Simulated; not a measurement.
# NdInFe4, PBE: a self-consistent calculation at fixed positions

Program: an electronic-structure code (development build), plane waves with its own PAW datasets. The cell is a known structure type with other elements put in, then strained and with its atoms displaced. It was generated, and needn't be a real material.

## Input

Lengths are in Å, energies in eV and positions fractional. Keys for the starting density, mixing and convergence are left out.

```yaml
crystal:
  lattice:
    - [0.02332, 3.801895, 3.755479]
    - [3.660215, 0.145153, 3.633646]
    - [3.698827, 3.718673, 0.106541]
  atoms:
    - { symbol: Nd, position: [0.761775, 0.714805, 0.736909] }
    - { symbol: In, position: [0.999149, 0.996501, 0.007736] }
    - { symbol: Fe, position: [0.370474, 0.360254, 0.387629] }
    - { symbol: Fe, position: [0.866456, 0.396961, 0.363402] }
    - { symbol: Fe, position: [0.371479, 0.350198, 0.879855] }
    - { symbol: Fe, position: [0.397027, 0.87901, 0.366902] }
kpoints:
  mp_grid: { grid: [4, 5, 4], shift: [0.5, 0.5, 0.0] }
magnetization:
  spin_polarized: false
scf:
  occupations: { method: fermi_dirac }
  lower_state_search: "off"
hamiltonian:
  pseudopotentials: { kind: paw }
  xc: pbe
basis:
  ecutwfc: 420
```

## Result

- Free energy: -30847.7838 eV per cell, -5141.2973 eV per atom (its zero depends on the PAW datasets)
- Energy extrapolated to zero smearing: -30847.4093 eV per cell
- Valence electrons: 91
- k-points at the start of the run: 40
- Spin: not polarised

Electrons near each atom are the smooth valence density's integral over a sphere (radii in Å: Nd 1.40, In 1.40, Fe 1.40). The spheres may overlap, only waves up to 11 Å⁻¹ are summed, and the values aren't ionic charges.

| Atom | Electrons |
|---|---|
| Nd 1 | 11.70 |
| In 2 | 11.54 |
| Fe 3 | 15.65 |
| Fe 4 | 15.65 |
| Fe 5 | 15.65 |
| Fe 6 | 15.68 |

Long-wave Fourier components of the smooth valence density, as its integral over the cell times exp(-iG·r), in electrons:

| h k l | d, Å | Re | Im |
|---|---|---|---|
| 1 1 1 | 4.337 | -6.82 | 9.69 |
| 1 0 0 | 4.301 | -9.88 | -8.17 |
| 0 0 1 | 4.172 | -9.29 | -10.8 |
| 0 1 0 | 4.114 | -9.78 | -10.7 |
| 1 0 1 | 3.682 | 3.90 | -0.42 |
| 0 1 1 | 3.667 | 3.61 | -2.61 |
| 1 1 0 | 3.636 | -6.15 | -1.03 |
| 2 1 1 | 2.672 | 11.7 | -1.31 |
| 1 1 2 | 2.621 | 11.7 | 0.35 |
| 1 0 -1 | 2.588 | 11.4 | -1.67 |
| 1 -1 0 | 2.576 | 11.6 | -4.49 |
| 1 2 1 | 2.576 | 10.7 | 3.86 |
| 0 1 -1 | 2.510 | 11.0 | -0.36 |
| 2 1 2 | 2.266 | 15.0 | 19.8 |

This state isn't known to be the ground state.
